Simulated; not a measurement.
# Ag9Ge9Er9, a composed functional: a self-consistent calculation at fixed positions

Program: an electronic-structure code (development build), plane waves with its own PAW datasets. The cell is a slab in vacuum. It was generated, and needn't be a real material.

## Input

Lengths are in Å, energies in eV and positions fractional. Keys for the starting density, mixing and convergence are left out.

```yaml
crystal:
  lattice:
    - [7.267229, 0.0, 0.0]
    - [3.85032, 7.636249, 0.0]
    - [0.0, 0.0, 26.8065463]
  atoms:
    - { symbol: Ag, position: [0.354622, 0.554992, 0.37972347] }
    - { symbol: Ag, position: [0.508917, 0.221215, 0.51079311] }
    - { symbol: Ag, position: [0.602688, 0.899586, 0.64905236] }
    - { symbol: Ag, position: [0.869924, 0.708045, 0.41046319] }
    - { symbol: Ag, position: [0.999172, 0.393031, 0.54730118] }
    - { symbol: Ag, position: [0.157604, 0.06456, 0.67878322] }
    - { symbol: Ag, position: [0.007907, 0.232132, 0.31708673] }
    - { symbol: Ag, position: [0.157515, 0.914589, 0.45085128] }
    - { symbol: Ag, position: [0.3169, 0.544694, 0.5873498] }
    - { symbol: Ge, position: [0.060596, 0.90188, 0.3466396] }
    - { symbol: Ge, position: [0.188915, 0.561174, 0.47838297] }
    - { symbol: Ge, position: [0.391496, 0.2284, 0.62467226] }
    - { symbol: Ge, position: [0.336981, 0.275534, 0.32182019] }
    - { symbol: Ge, position: [0.495856, 0.963235, 0.45165697] }
    - { symbol: Ge, position: [0.659799, 0.615791, 0.59688531] }
    - { symbol: Ge, position: [0.733151, 0.505869, 0.36359654] }
    - { symbol: Ge, position: [0.890999, 0.18033, 0.49886829] }
    - { symbol: Ge, position: [0.027316, 0.849674, 0.63901416] }
    - { symbol: Er, position: [0.713302, 0.154812, 0.40104922] }
    - { symbol: Er, position: [0.861862, 0.823809, 0.53574449] }
    - { symbol: Er, position: [0.995384, 0.51538, 0.67088428] }
    - { symbol: Er, position: [0.505841, 0.873201, 0.33775438] }
    - { symbol: Er, position: [0.609455, 0.577193, 0.4821232] }
    - { symbol: Er, position: [0.763014, 0.227213, 0.61328226] }
    - { symbol: Er, position: [0.125975, 0.288408, 0.42086864] }
    - { symbol: Er, position: [0.29629, 0.941368, 0.56077922] }
    - { symbol: Er, position: [0.403007, 0.638376, 0.68291327] }
kpoints:
  mp_grid: { grid: [3, 3, 1], shift: [0.5, 0.5, 0.0] }
magnetization:
  spin_polarized: false
scf:
  occupations: { method: fermi_dirac, width: 0.1147 }
  lower_state_search: "off"
hamiltonian:
  pseudopotentials: { kind: paw }
  xc: { exchange: { slater: 0.77, pbe: 0.23 }, correlation: pbe }
efield:
  axis: 3
  dipole_correction: true
basis:
  ecutwfc: 420
```

## Result

- Free energy: -211563.3394 eV per cell, -7835.6792 eV per atom (its zero depends on the PAW datasets)
- Energy extrapolated to zero smearing: -211560.1707 eV per cell
- Valence electrons: 495
- k-points at the start of the run: 5
- Spin: not polarised

Electrons near each atom are the smooth valence density's integral over a sphere (radii in Å: Ag 1.40, Ge 1.40, Er 1.40). The spheres may overlap, only waves up to 11 Å⁻¹ are summed, and the values aren't ionic charges.

| Atom | Electrons |
|---|---|
| Ag 1 | 17.96 |
| Ag 2 | 18.00 |
| Ag 3 | 18.05 |
| Ag 4 | 18.04 |
| Ag 5 | 18.03 |
| Ag 6 | 17.98 |
| Ag 7 | 18.04 |
| Ag 8 | 18.08 |
| Ag 9 | 18.05 |
| Ge 10 | 12.65 |
| Ge 11 | 12.79 |
| Ge 12 | 12.84 |
| Ge 13 | 12.66 |
| Ge 14 | 12.88 |
| Ge 15 | 13.00 |
| Ge 16 | 12.89 |
| Ge 17 | 12.99 |
| Ge 18 | 12.94 |
| Er 19 | 19.93 |
| Er 20 | 19.93 |
| Er 21 | 19.93 |
| Er 22 | 19.92 |
| Er 23 | 19.92 |
| Er 24 | 19.99 |
| Er 25 | 19.95 |
| Er 26 | 19.91 |
| Er 27 | 20.01 |

Long-wave Fourier components of the smooth valence density, as its integral over the cell times exp(-iG·r), in electrons:

| h k l | d, Å | Re | Im |
|---|---|---|---|
| 0 0 1 | 26.806 | -370 | 12.9 |
| 0 0 2 | 13.403 | 104 | -10.2 |
| 0 0 3 | 8.935 | 87.0 | -5.52 |
| 0 1 0 | 7.636 | 0.76 | 2.13 |
| 0 1 1 | 7.344 | -21.9 | -11.3 |
| 0 1 -1 | 7.344 | 24.1 | 7.47 |
| 0 0 4 | 6.702 | -95.0 | 16.9 |
| 0 1 2 | 6.635 | 11.0 | 6.61 |
| 0 1 -2 | 6.635 | -19.9 | -7.26 |
| 1 1 0 | 6.633 | 0.44 | -28.3 |
| 1 0 0 | 6.489 | 5.05 | -18.1 |
| 1 1 1 | 6.439 | -8.34 | 17.5 |
| 1 1 -1 | 6.439 | 3.30 | 3.57 |
| 1 0 1 | 6.307 | 4.65 | 1.34 |

This state isn't known to be the ground state.
